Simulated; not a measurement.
# PtMg, r2SCAN: a self-consistent calculation at fixed positions

Program: an electronic-structure code (development build), plane waves with its own PAW datasets. The cell is a known structure type with other elements put in, at an estimated volume, with no exact symmetry. It was generated, and needn't be a real material.

## Input

Lengths are in Å, energies in eV and positions fractional. Keys for the starting density, mixing and convergence are left out.

```yaml
crystal:
  lattice:
    - [3.17678792, 0.047684, -0.01911768]
    - [0.047684, 3.21013065, -0.11276263]
    - [-0.01911768, -0.11276263, 3.25036653]
  atoms:
    - { symbol: Pt, position: [0.513581, 0.530649, 0.490948] }
    - { symbol: Mg, position: [0.997898, 0.998117, 0.010926] }
kpoints:
  mp_grid: { grid: [6, 6, 6], shift: [0.0, 0.0, 0.5] }
magnetization:
  spin_polarized: false
scf:
  occupations: { method: fermi_dirac }
hamiltonian:
  pseudopotentials: { kind: paw }
  xc: r2scan
basis:
  ecutwfc: 500
```

## Result

- Free energy: -14464.8221 eV per cell, -7232.4111 eV per atom (its zero depends on the PAW datasets)
- Energy extrapolated to zero smearing: -14464.8058 eV per cell
- Valence electrons: 28
- k-points at the start of the run: 108
- Spin: not polarised

Electrons near each atom are the smooth valence density's integral over a sphere (radii in Å: Pt 1.40, Mg 1.40). The spheres may overlap, only waves up to 11 Å⁻¹ are summed, and the values aren't ionic charges.

| Atom | Electrons |
|---|---|
| Pt 1 | 16.97 |
| Mg 2 | 9.21 |

Long-wave Fourier components of the smooth valence density, as its integral over the cell times exp(-iG·r), in electrons:

| h k l | d, Å | Re | Im |
|---|---|---|---|
| 0 0 1 | 3.244 | -4.33 | -1.18 |
| 0 1 0 | 3.203 | -4.02 | 2.32 |
| 1 0 0 | 3.176 | -4.14 | 1.09 |
| 0 1 -1 | 2.363 | 14.3 | -1.53 |
| 1 1 0 | 2.289 | 13.8 | -2.01 |
| 1 0 -1 | 2.281 | 14.0 | -0.61 |
| 1 0 1 | 2.258 | 13.9 | -0.56 |
| 1 -1 0 | 2.223 | 13.6 | 0.82 |
| 0 1 1 | 2.204 | 13.4 | -1.35 |
| 1 1 -1 | 1.923 | -0.01 | 2.48 |
| 1 -1 1 | 1.870 | -0.04 | -1.29 |
| 1 1 1 | 1.822 | 0.21 | 0.93 |
| 1 -1 -1 | 1.800 | 0.17 | 0.11 |
| 0 0 2 | 1.622 | 8.98 | -0.21 |

This state isn't known to be the ground state.
